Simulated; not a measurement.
# Tm2Ge4, PBE: a self-consistent calculation at fixed positions

Program: an electronic-structure code (development build), plane waves with its own PAW datasets. The cell is strained, with displaced atoms. It was generated, and needn't be a real material.

## Input

Lengths are in Å, energies in eV and positions fractional. Keys for the starting density, mixing and convergence are left out.

```yaml
crystal:
  lattice:
    - [4.01409, -0.025636, 0.021005]
    - [2.057454, -7.630051, 0.10014]
    - [-0.020288, 0.044028, -3.750022]
  atoms:
    - { symbol: Tm, position: [0.103297, 0.782569, 0.730513] }
    - { symbol: Tm, position: [0.83652, 0.194202, 0.248793] }
    - { symbol: Ge, position: [0.81061, 0.468778, 0.770257] }
    - { symbol: Ge, position: [0.221582, 0.477784, 0.29068] }
    - { symbol: Ge, position: [0.440204, 0.092939, 0.694312] }
    - { symbol: Ge, position: [0.484438, 0.930486, 0.226128] }
kpoints:
  mp_grid: { grid: [5, 3, 5], shift: [0.5, 0.0, 0.5] }
magnetization:
  spin_polarized: false
scf:
  occupations: { method: fermi_dirac }
  lower_state_search: "off"
hamiltonian:
  pseudopotentials: { kind: paw }
  xc: pbe
basis:
  ecutwfc: 420
```

## Result

- Free energy: -43003.8082 eV per cell, -7167.3014 eV per atom (its zero depends on the PAW datasets)
- Energy extrapolated to zero smearing: -43003.4672 eV per cell
- Valence electrons: 102
- k-points at the start of the run: 38
- Spin: not polarised

Electrons near each atom are the smooth valence density's integral over a sphere (radii in Å: Tm 1.40, Ge 1.40). The spheres may overlap, only waves up to 11 Å⁻¹ are summed, and the values aren't ionic charges.

| Atom | Electrons |
|---|---|
| Tm 1 | 20.98 |
| Tm 2 | 21.13 |
| Ge 3 | 13.01 |
| Ge 4 | 13.04 |
| Ge 5 | 13.52 |
| Ge 6 | 13.49 |

Long-wave Fourier components of the smooth valence density, as the integral over the cell of the density times exp(-iG·r), in electrons:

| h k l | d, Å | Re | Im |
|---|---|---|---|
| 0 1 0 | 7.615 | 8.67 | -5.21 |
| 1 1 0 | 3.893 | 5.45 | 4.66 |
| 1 0 0 | 3.869 | 8.40 | -1.17 |
| 0 2 0 | 3.808 | 1.90 | 1.07 |
| 0 0 1 | 3.749 | -5.50 | -0.50 |
| 0 1 -1 | 3.395 | 21.2 | 4.31 |
| 0 1 1 | 3.333 | -22.2 | -3.07 |
| 1 2 0 | 3.168 | -13.7 | -2.04 |
| 1 -1 0 | 3.129 | -38.0 | -5.22 |
| 1 1 -1 | 2.723 | 2.82 | -2.96 |
| 0 2 -1 | 2.703 | 1.67 | 7.75 |
| 1 0 -1 | 2.698 | -6.52 | -1.34 |
| 1 0 1 | 2.687 | 6.87 | 12.4 |
| 1 1 1 | 2.679 | -0.52 | -8.79 |

This state isn't known to be the ground state. Spin polarisation was switched off, and a magnetic state may lie much lower.
